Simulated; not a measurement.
# Sr2F12Pb2, a composed functional: a self-consistent calculation at fixed positions

Program: an electronic-structure code (development build), plane waves with its own PAW datasets. The cell matches entry 1537424 of the Crystallography Open Database, at 1.011 times its volume per atom.

## Input

Lengths are in Å, energies in eV and positions fractional. Keys for the starting density, mixing and convergence are left out.

```yaml
crystal:
  lattice:
    - [5.228582, 0.0, 0.0]
    - [0.0, 5.228582, 0.0]
    - [0.0, 0.0, 8.991958]
  atoms:
    - { symbol: Sr, position: [0.0, 0.0, 0.0] }
    - { symbol: Sr, position: [0.0, 0.0, 0.5] }
    - { symbol: F, position: [0.196, 0.196, 0.25] }
    - { symbol: F, position: [0.804, 0.196, 0.75] }
    - { symbol: F, position: [0.804, 0.804, 0.25] }
    - { symbol: F, position: [0.196, 0.804, 0.75] }
    - { symbol: F, position: [0.804, 0.804, 0.75] }
    - { symbol: F, position: [0.196, 0.804, 0.25] }
    - { symbol: F, position: [0.196, 0.196, 0.75] }
    - { symbol: F, position: [0.804, 0.196, 0.25] }
    - { symbol: F, position: [0.0, 0.5, 0.5] }
    - { symbol: F, position: [0.5, 0.0, 0.0] }
    - { symbol: F, position: [0.5, 0.5, 0.0] }
    - { symbol: F, position: [0.5, 0.5, 0.5] }
    - { symbol: Pb, position: [0.5, 0.5, 0.25] }
    - { symbol: Pb, position: [0.5, 0.5, 0.75] }
kpoints:
  mp_grid: { grid: [4, 4, 2], shift: [0.5, 0.5, 0.0] }
magnetization:
  spin_polarized: false
scf:
  occupations: { method: fermi_dirac, width: 0.0318 }
  lower_state_search: "off"
hamiltonian:
  pseudopotentials: { kind: paw }
  xc: { exchange: { b88: 0.59, pbe: 0.41 }, correlation: pbesol }
basis:
  ecutwfc: 420
```

## Result

- Free energy: -40746.2523 eV per cell, -2546.6408 eV per atom (its zero depends on the PAW datasets)
- Energy extrapolated to zero smearing: -40746.2366 eV per cell
- Valence electrons: 132
- k-points at the start of the run: 6
- Spin: not polarised

Electrons near each atom are the smooth valence density's integral over a sphere (radii in Å: Sr 1.40, F 0.96, Pb 1.40). The spheres may overlap, only waves up to 11 Å⁻¹ are summed, and the values aren't ionic charges.

| Atom | Electrons |
|---|---|
| Sr 1 | 7.94 |
| Sr 2 | 7.94 |
| F 3 | 6.64 |
| F 4 | 6.64 |
| F 5 | 6.64 |
| F 6 | 6.64 |
| F 7 | 6.64 |
| F 8 | 6.64 |
| F 9 | 6.64 |
| F 10 | 6.64 |
| F 11 | 6.63 |
| F 12 | 6.63 |
| F 13 | 6.67 |
| F 14 | 6.67 |
| Pb 15 | 11.77 |
| Pb 16 | 11.77 |

Long-wave Fourier components of the smooth valence density, as the integral over the cell of the density times exp(-iG·r), in electrons:

| h k l | d, Å | Re | Im |
|---|---|---|---|
| 0 1 0 | 5.229 | -2.72 | 0.00 |
| 1 0 0 | 5.229 | -2.72 | 0.00 |
| 0 1 1 | 4.520 | 13.2 | 0.00 |
| 0 1 -1 | 4.520 | 13.2 | 0.00 |
| 1 0 1 | 4.520 | -13.2 | 0.00 |
| 1 0 -1 | 4.520 | -13.2 | 0.00 |
| 0 0 2 | 4.496 | -32.1 | 0.00 |
| 1 1 0 | 3.697 | 34.0 | 0.00 |
| 1 -1 0 | 3.697 | 34.0 | 0.00 |
| 0 1 2 | 3.409 | 0.17 | 0.00 |
| 0 1 -2 | 3.409 | 0.17 | 0.00 |
| 1 0 2 | 3.409 | 0.17 | 0.00 |
| 1 0 -2 | 3.409 | 0.17 | 0.00 |
| 1 1 2 | 2.856 | -9.83 | 0.00 |

This state isn't known to be the ground state.
